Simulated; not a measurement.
# RbS2In9, r2SCAN: a self-consistent calculation at fixed positions

Program: an electronic-structure code (development build), plane waves with its own PAW datasets. The cell is disordered. It was generated, and needn't be a real material.

## Input

Lengths are in Å, energies in eV and positions fractional. Keys for the starting density, mixing and convergence are left out.

```yaml
crystal:
  lattice:
    - [6.963359, 0.543846, 0.118592]
    - [-0.8836, 6.628853, 0.171047]
    - [1.625455, -1.569856, 6.993933]
  atoms:
    - { symbol: Rb, position: [0.382387, 0.00497, 0.181269] }
    - { symbol: S, position: [0.364969, 0.508869, 0.009475] }
    - { symbol: S, position: [0.258035, 0.707952, 0.795388] }
    - { symbol: In, position: [0.90229, 0.562246, 0.714835] }
    - { symbol: In, position: [0.939408, 0.278679, 0.322044] }
    - { symbol: In, position: [0.956561, 0.987545, 0.936755] }
    - { symbol: In, position: [0.252709, 0.587986, 0.402409] }
    - { symbol: In, position: [0.718983, 0.37273, 0.043769] }
    - { symbol: In, position: [0.209914, 0.262871, 0.707856] }
    - { symbol: In, position: [0.612666, 0.735484, 0.54829] }
    - { symbol: In, position: [0.640392, 0.192266, 0.656942] }
    - { symbol: In, position: [0.951093, 0.718127, 0.216347] }
kpoints:
  mp_grid: { grid: [3, 3, 3], shift: [0.5, 0.5, 0.5] }
magnetization:
  spin_polarized: false
scf:
  occupations: { method: fermi_dirac }
  lower_state_search: "off"
hamiltonian:
  pseudopotentials: { kind: paw }
  xc: r2scan
basis:
  ecutwfc: 500
```

## Result

- Free energy: -55596.3967 eV per cell, -4633.0331 eV per atom (its zero depends on the PAW datasets)
- Energy extrapolated to zero smearing: -55596.3318 eV per cell
- Valence electrons: 138
- k-points at the start of the run: 14
- Spin: not polarised

Electrons near each atom are the smooth valence density's integral over a sphere (radii in Å: Rb 1.40, S 1.32, In 1.40). The spheres may overlap, only waves up to 11 Å⁻¹ are summed, and the values aren't ionic charges.

| Atom | Electrons |
|---|---|
| Rb 1 | 7.49 |
| S 2 | 5.24 |
| S 3 | 5.29 |
| In 4 | 11.52 |
| In 5 | 11.46 |
| In 6 | 11.44 |
| In 7 | 11.46 |
| In 8 | 11.47 |
| In 9 | 11.39 |
| In 10 | 11.41 |
| In 11 | 11.42 |
| In 12 | 11.43 |

Long-wave Fourier components of the smooth valence density, as its integral over the cell times exp(-iG·r), in electrons:

| h k l | d, Å | Re | Im |
|---|---|---|---|
| 0 0 1 | 7.010 | -3.45 | 6.30 |
| 1 0 0 | 6.814 | 17.2 | 8.42 |
| 0 1 0 | 6.531 | -18.0 | -2.68 |
| 1 0 1 | 5.510 | 6.52 | -2.92 |
| 0 1 -1 | 5.375 | 0.93 | -6.33 |
| 1 -1 0 | 4.731 | -9.39 | -0.17 |
| 1 1 0 | 4.699 | 2.45 | 1.89 |
| 1 -1 1 | 4.617 | 7.73 | -10.8 |
| 1 0 -1 | 4.435 | 10.9 | 10.1 |
| 0 1 1 | 4.345 | 16.7 | -4.40 |
| 1 1 -1 | 3.910 | 21.4 | 9.45 |
| 1 1 1 | 3.896 | 15.2 | -4.77 |
| 0 0 2 | 3.505 | -10.9 | -10.2 |
| 1 -1 -1 | 3.468 | 5.12 | -26.6 |

This state isn't known to be the ground state.
